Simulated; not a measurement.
# BFe, a composed functional: a self-consistent calculation at fixed positions

Program: an electronic-structure code (development build), plane waves with its own PAW datasets. The cell is a known structure type with other elements put in, at an estimated volume. It was generated, and needn't be a real material.

## Input

Lengths are in Å, energies in eV and positions fractional. Keys for the starting density, mixing and convergence are left out.

```yaml
crystal:
  lattice:
    - [0.0, 2.083699, 2.083699]
    - [2.083699, 0.0, 2.083699]
    - [2.083699, 2.083699, 0.0]
  atoms:
    - { symbol: B, position: [0.0, 0.0, 0.0] }
    - { symbol: Fe, position: [0.25, 0.25, 0.25] }
kpoints:
  mp_grid: { grid: [5, 5, 5], shift: [0, 0, 0] }
magnetization:
  spin_polarized: false
scf:
  occupations: { method: fermi_dirac }
hamiltonian:
  pseudopotentials: { kind: paw }
  xc:
    exchange: hjs_pbesol
    correlation: pbesol
    exx: { coeff: 0.26, omega: 0.261 }
basis:
  ecutwfc: 420
```

## Result

The hybrid ran on the mesh above. Its free energy and density were then corrected to a 7×7×7 mesh, by adding the change that a PBEsol run showed between the two meshes.

- Free energy: -4607.1355 eV per cell, -2303.5678 eV per atom (its zero depends on the PAW datasets)
- Valence electrons: 19
- k-points at the start of the run: 10
- Spin: not polarised

Electrons near each atom are the smooth valence density's integral over a sphere (radii in Å: B 1.15, Fe 1.40). The spheres may overlap, only waves up to 11 Å⁻¹ are summed, and the values aren't ionic charges.

| Atom | Electrons |
|---|---|
| B 1 | 3.84 |
| Fe 2 | 16.97 |

Long-wave Fourier components of the smooth valence density, as its integral over the cell times exp(-iG·r), in electrons:

| h k l | d, Å | Re | Im |
|---|---|---|---|
| 0 0 1 | 2.406 | 0.93 | -9.87 |
| 0 1 0 | 2.406 | 0.93 | -9.87 |
| 1 0 0 | 2.406 | 0.93 | -9.87 |
| 1 1 1 | 2.406 | 0.93 | 9.87 |
| 0 1 1 | 2.084 | -8.14 | 0.00 |
| 1 0 1 | 2.084 | -8.14 | 0.00 |
| 1 1 0 | 2.084 | -8.14 | 0.00 |
| 0 1 -1 | 1.473 | 5.82 | 0.00 |
| 1 0 -1 | 1.473 | 5.82 | 0.00 |
| 1 1 2 | 1.473 | 5.82 | 0.00 |
| 1 2 1 | 1.473 | 5.82 | 0.00 |
| 1 -1 0 | 1.473 | 5.82 | 0.00 |
| 2 1 1 | 1.473 | 5.82 | 0.00 |
| 0 1 2 | 1.256 | -0.09 | 4.33 |

This state isn't known to be the ground state.
